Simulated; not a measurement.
# Pt4Gd4, PBE: a self-consistent calculation at fixed positions

Program: an electronic-structure code (development build), plane waves with its own PAW datasets. The cell matches entry 2310168 of the Crystallography Open Database, at 0.991 times its volume per atom.

## Input

Lengths are in Å, energies in eV and positions fractional. Keys for the starting density, mixing and convergence are left out.

```yaml
crystal:
  lattice:
    - [7.14168164, 0.0, 0.0]
    - [0.0, 4.44411177, 0.0]
    - [0.0, 0.0, 5.55663504]
  atoms:
    - { symbol: Pt, position: [0.04, 0.25, 0.653] }
    - { symbol: Pt, position: [0.46, 0.75, 0.153] }
    - { symbol: Pt, position: [0.54, 0.25, 0.847] }
    - { symbol: Pt, position: [0.96, 0.75, 0.347] }
    - { symbol: Gd, position: [0.185, 0.25, 0.144], spin: 7.0 }
    - { symbol: Gd, position: [0.315, 0.75, 0.644], spin: 7.0 }
    - { symbol: Gd, position: [0.685, 0.25, 0.356], spin: 7.0 }
    - { symbol: Gd, position: [0.815, 0.75, 0.856], spin: 7.0 }
kpoints:
  mp_grid: { grid: [3, 4, 3], shift: [0.5, 0.5, 0.0] }
magnetization:
  spin_polarized: true
scf:
  occupations: { method: gaussian, width: 0.0244 }
hamiltonian:
  pseudopotentials: { kind: paw }
  xc: pbe
basis:
  ecutwfc: 420
```

## Result

- Free energy: -87430.5364 eV per cell, -10928.8170 eV per atom (its zero depends on the PAW datasets)
- Energy extrapolated to zero smearing: -87430.5355 eV per cell
- Valence electrons: 144
- k-points at the start of the run: 8
- Spin: collinear
- Total spin moment of the cell: about 28.9 μB

Electrons near each atom are the smooth valence density's integral over a sphere (radii in Å: Pt 1.40, Gd 1.40). The spheres may overlap, only waves up to 11 Å⁻¹ are summed, and the values aren't ionic charges. The spin moments are the program's own, from other spheres that don't overlap.

| Atom | Electrons | Spin moment, μB |
|---|---|---|
| Pt 1 | 17.08 | 0.01 |
| Pt 2 | 17.08 | 0.01 |
| Pt 3 | 17.08 | 0.01 |
| Pt 4 | 17.08 | 0.01 |
| Gd 5 | 15.79 | 6.99 |
| Gd 6 | 15.79 | 6.99 |
| Gd 7 | 15.79 | 6.99 |
| Gd 8 | 15.79 | 6.99 |

Long-wave Fourier components of the smooth valence density, as its integral over the cell times exp(-iG·r), in electrons:

| h k l | d, Å | Re | Im |
|---|---|---|---|
| 1 0 1 | 4.386 | -18.0 | 0.00 |
| 1 0 -1 | 4.386 | -18.0 | 0.00 |
| 2 0 0 | 3.571 | 11.3 | 0.00 |
| 0 1 1 | 3.471 | 3.71 | 0.00 |
| 0 1 -1 | 3.471 | -3.71 | 0.00 |
| 1 1 1 | 3.122 | -18.0 | 0.00 |
| 1 1 -1 | 3.122 | -18.0 | 0.00 |
| 1 -1 1 | 3.122 | 18.0 | 0.00 |
| 1 -1 -1 | 3.122 | 18.0 | 0.00 |
| 2 0 1 | 3.004 | -6.60 | 0.00 |
| 2 0 -1 | 3.004 | 6.60 | 0.00 |
| 2 1 0 | 2.784 | -47.9 | 0.00 |
| 2 -1 0 | 2.784 | 47.9 | 0.00 |
| 0 0 2 | 2.778 | -23.3 | 0.00 |

This state isn't known to be the ground state.
